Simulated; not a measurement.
# Fe2RbO6Na7, PBE: a self-consistent calculation at fixed positions

Program: an electronic-structure code (development build), plane waves with its own PAW datasets. The cell is a slab in vacuum. It was generated, and needn't be a real material.

## Input

Lengths are in Å, energies in eV and positions fractional. Keys for the starting density, mixing and convergence are left out.

```yaml
crystal:
  lattice:
    - [4.482342, 0.0, 0.0]
    - [-2.273756, 5.586515, 0.0]
    - [0.0, 0.0, 24.817055]
  atoms:
    - { symbol: Fe, position: [0.617027, 0.137446, 0.26069], spin: 4.0 }
    - { symbol: Fe, position: [0.411236, 0.829063, 0.026582], spin: -4.0 }
    - { symbol: Rb, position: [0.055644, 0.962287, 0.368515] }
    - { symbol: O, position: [0.72555, 0.360832, 0.191303] }
    - { symbol: O, position: [0.317069, 0.664764, 0.090021] }
    - { symbol: O, position: [0.379648, 0.620988, 0.416343] }
    - { symbol: O, position: [0.732242, 0.349231, 0.321656] }
    - { symbol: Na, position: [0.322274, 0.529974, 0.320117] }
    - { symbol: Na, position: [0.785085, 0.474685, 0.415288] }
    - { symbol: Na, position: [0.54449, 0.031761, 0.136238] }
    - { symbol: Na, position: [0.862874, 0.71559, 0.245937] }
    - { symbol: Na, position: [0.142628, 0.287381, 0.046412] }
    - { symbol: O, position: [0.48119, 0.867444, 0.241463] }
    - { symbol: O, position: [0.604377, 0.145973, 0.040842] }
    - { symbol: Na, position: [0.239695, 0.446487, 0.184815] }
    - { symbol: Na, position: [0.805486, 0.549646, 0.1071] }
kpoints:
  mp_grid: { grid: [4, 3, 1], shift: [0.5, 0.0, 0.0] }
magnetization:
  spin_polarized: true
scf:
  occupations: { method: gaussian, width: 0.2544 }
hamiltonian:
  pseudopotentials: { kind: paw }
  xc: pbe
basis:
  ecutwfc: 420
```

## Result

- Free energy: -26038.3610 eV per cell, -1627.3976 eV per atom (its zero depends on the PAW datasets)
- Energy extrapolated to zero smearing: -26038.2795 eV per cell
- Valence electrons: 140
- k-points at the start of the run: 6
- Spin: collinear
- Total spin moment of the cell: about -0.2 μB

Electrons near each atom are the smooth valence density's integral over a sphere (radii in Å: Fe 1.40, Rb 1.40, O 0.95, Na 1.40). The spheres may overlap, only waves up to 11 Å⁻¹ are summed, and the values aren't ionic charges. The spin moments are the program's own, from other spheres that don't overlap.

| Atom | Electrons | Spin moment, μB |
|---|---|---|
| Fe 1 | 16.66 | 2.58 |
| Fe 2 | 15.86 | -2.83 |
| Rb 3 | 7.46 | 0.00 |
| O 4 | 5.58 | 0.14 |
| O 5 | 5.63 | -0.14 |
| O 6 | 5.43 | -0.26 |
| O 7 | 5.56 | 0.15 |
| Na 8 | 8.32 | 0.00 |
| Na 9 | 8.32 | 0.00 |
| Na 10 | 8.38 | 0.00 |
| Na 11 | 8.37 | 0.00 |
| Na 12 | 8.35 | 0.00 |
| O 13 | 5.81 | 0.17 |
| O 14 | 5.59 | -0.20 |
| Na 15 | 8.40 | 0.00 |
| Na 16 | 8.42 | 0.00 |

Long-wave Fourier components of the smooth valence density, as its integral over the cell times exp(-iG·r), in electrons:

| h k l | d, Å | Re | Im |
|---|---|---|---|
| 0 0 1 | 24.817 | 27.8 | -94.3 |
| 0 0 2 | 12.409 | -12.7 | -12.1 |
| 0 0 3 | 8.272 | 20.0 | -17.3 |
| 0 0 4 | 6.204 | 9.27 | -17.9 |
| 0 1 0 | 5.587 | -10.9 | 1.35 |
| 0 1 1 | 5.450 | 6.99 | 11.2 |
| 0 1 -1 | 5.450 | 14.9 | -7.56 |
| 0 1 2 | 5.094 | -0.11 | 6.74 |
| 0 1 -2 | 5.094 | 2.24 | 15.5 |
| 0 0 5 | 4.963 | 10.7 | -30.2 |
| 0 1 3 | 4.630 | 18.3 | 16.4 |
| 0 1 -3 | 4.630 | 0.89 | -10.2 |
| 1 -1 0 | 4.168 | -36.5 | 6.39 |
| 1 0 0 | 4.152 | -28.8 | 6.64 |

This state isn't known to be the ground state.
